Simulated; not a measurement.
# Sr4Zn2N4, a composed functional: a self-consistent calculation at fixed positions

Program: an electronic-structure code (development build), plane waves with its own PAW datasets. The cell is a known structure type with other elements put in, at an estimated volume, with no exact symmetry. It was generated, and needn't be a real material.

## Input

Lengths are in Å, energies in eV and positions fractional. Keys for the starting density, mixing and convergence are left out.

```yaml
crystal:
  lattice:
    - [-0.0339535, 7.80729739, 0.01241394]
    - [3.98057217, -0.01697675, -0.01179631]
    - [2.00158044, 1.93292707, -6.58006167]
  atoms:
    - { symbol: Sr, position: [0.161014, 0.347015, 0.321796] }
    - { symbol: Sr, position: [0.673473, 0.363485, 0.305199] }
    - { symbol: Sr, position: [0.334813, 0.659651, 0.685352] }
    - { symbol: Sr, position: [0.829183, 0.638442, 0.699116] }
    - { symbol: Zn, position: [0.993765, 0.00625, 0.004384] }
    - { symbol: Zn, position: [0.497369, 0.01659, 0.966348] }
    - { symbol: "N", position: [0.080499, 0.130876, 0.680721] }
    - { symbol: "N", position: [0.57786, 0.141715, 0.703282] }
    - { symbol: "N", position: [0.432872, 0.891577, 0.297384] }
    - { symbol: "N", position: [0.926893, 0.860953, 0.286901] }
kpoints:
  mp_grid: { grid: [3, 5, 3], shift: [0.0, 0.5, 0.5] }
magnetization:
  spin_polarized: false
scf:
  occupations: { method: fermi_dirac, width: 0.0115 }
  lower_state_search: "off"
hamiltonian:
  pseudopotentials: { kind: paw }
  xc: { exchange: { pbe: 0.85, rpw86: 0.15 }, correlation: pbe }
basis:
  ecutwfc: 420
```

## Result

- Free energy: -22389.4310 eV per cell, -2238.9431 eV per atom (its zero depends on the PAW datasets)
- Energy extrapolated to zero smearing: -22389.4310 eV per cell
- Valence electrons: 84
- k-points at the start of the run: 23
- Spin: not polarised

Electrons near each atom are the smooth valence density's integral over a sphere (radii in Å: Sr 1.40, Zn 1.40, N 1.02). The spheres may overlap, only waves up to 11 Å⁻¹ are summed, and the values aren't ionic charges.

| Atom | Electrons |
|---|---|
| Sr 1 | 8.12 |
| Sr 2 | 8.08 |
| Sr 3 | 8.09 |
| Sr 4 | 8.05 |
| Zn 5 | 11.54 |
| Zn 6 | 11.78 |
| N 7 | 4.64 |
| N 8 | 4.81 |
| N 9 | 4.58 |
| N 10 | 4.70 |

Long-wave Fourier components of the smooth valence density, as the integral over the cell of the density times exp(-iG·r), in electrons:

| h k l | d, Å | Re | Im |
|---|---|---|---|
| 1 0 0 | 7.491 | 0.17 | 0.78 |
| 0 0 1 | 6.577 | 3.40 | 1.84 |
| 1 0 1 | 5.822 | 0.19 | -1.46 |
| 1 0 -1 | 4.370 | -0.53 | 4.40 |
| 0 1 1 | 3.816 | 14.6 | 0.91 |
| 0 1 0 | 3.804 | 15.9 | -1.67 |
| 2 0 0 | 3.745 | 16.5 | 0.42 |
| 2 0 1 | 3.739 | 13.8 | 2.90 |
| 1 -1 0 | 3.523 | -0.41 | -1.51 |
| 1 1 1 | 3.504 | 0.36 | 0.68 |
| 1 0 2 | 3.382 | 0.97 | -5.96 |
| 1 -1 -1 | 3.305 | -0.03 | 1.35 |
| 0 0 2 | 3.289 | -10.7 | 2.41 |
| 1 1 0 | 3.273 | -0.60 | -0.62 |

This state isn't known to be the ground state.
